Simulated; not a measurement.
# CdClF6, r2SCAN: a self-consistent calculation at fixed positions

Program: an electronic-structure code (development build), plane waves with its own PAW datasets. The cell is a known structure type with other elements put in, at an estimated volume. It was generated, and needn't be a real material.

## Input

Lengths are in Å, energies in eV and positions fractional. Keys for the starting density, mixing and convergence are left out.

```yaml
crystal:
  lattice:
    - [2.707325, 4.689225, 0.0]
    - [-2.707325, 4.689225, 0.0]
    - [0.0, -3.12615, 4.942365]
  atoms:
    - { symbol: Cd, position: [0.5, 0.5, 0.5] }
    - { symbol: Cl, position: [0.0, 0.0, 0.0] }
    - { symbol: F, position: [0.22, 0.63, 0.775] }
    - { symbol: F, position: [0.925, 0.22, 0.775] }
    - { symbol: F, position: [0.63, 0.925, 0.775] }
    - { symbol: F, position: [0.78, 0.37, 0.225] }
    - { symbol: F, position: [0.075, 0.78, 0.225] }
    - { symbol: F, position: [0.37, 0.075, 0.225] }
kpoints:
  mp_grid: { grid: [4, 4, 4], shift: [0.0, 0.0, 0.5] }
magnetization:
  spin_polarized: false
scf:
  occupations: { method: gaussian, width: 0.031 }
  lower_state_search: "off"
hamiltonian:
  pseudopotentials: { kind: paw }
  xc: r2scan
basis:
  ecutwfc: 500
```

## Result

- Free energy: -14200.2053 eV per cell, -1775.0257 eV per atom (its zero depends on the PAW datasets)
- Energy extrapolated to zero smearing: -14200.2042 eV per cell
- Valence electrons: 69
- k-points at the start of the run: 12
- Spin: not polarised

Electrons near each atom are the smooth valence density's integral over a sphere (radii in Å: Cd 1.40, Cl 1.28, F 0.96). The spheres may overlap, only waves up to 11 Å⁻¹ are summed, and the values aren't ionic charges.

| Atom | Electrons |
|---|---|
| Cd 1 | 18.34 |
| Cl 2 | 6.11 |
| F 3 | 6.61 |
| F 4 | 6.61 |
| F 5 | 6.61 |
| F 6 | 6.61 |
| F 7 | 6.61 |
| F 8 | 6.61 |

Long-wave Fourier components of the smooth valence density, as its integral over the cell times exp(-iG·r), in electrons:

| h k l | d, Å | Re | Im |
|---|---|---|---|
| 0 0 1 | 4.942 | -5.73 | 0.00 |
| 0 1 0 | 4.471 | -6.63 | 0.00 |
| 1 0 0 | 4.471 | -6.63 | 0.00 |
| 1 1 -1 | 4.471 | -6.63 | 0.00 |
| 0 1 -1 | 3.963 | 22.7 | 0.00 |
| 1 0 -1 | 3.963 | 22.7 | 0.00 |
| 1 1 0 | 3.963 | 22.7 | 0.00 |
| 0 1 1 | 2.908 | 14.5 | 0.00 |
| 1 0 1 | 2.908 | 14.5 | 0.00 |
| 1 1 -2 | 2.908 | 14.5 | 0.00 |
| 1 2 -1 | 2.707 | 0.82 | 0.00 |
| 1 -1 0 | 2.707 | 0.82 | 0.00 |
| 2 1 -1 | 2.707 | 0.82 | 0.00 |
| 0 1 -2 | 2.506 | -12.6 | 0.00 |

This state isn't known to be the ground state.
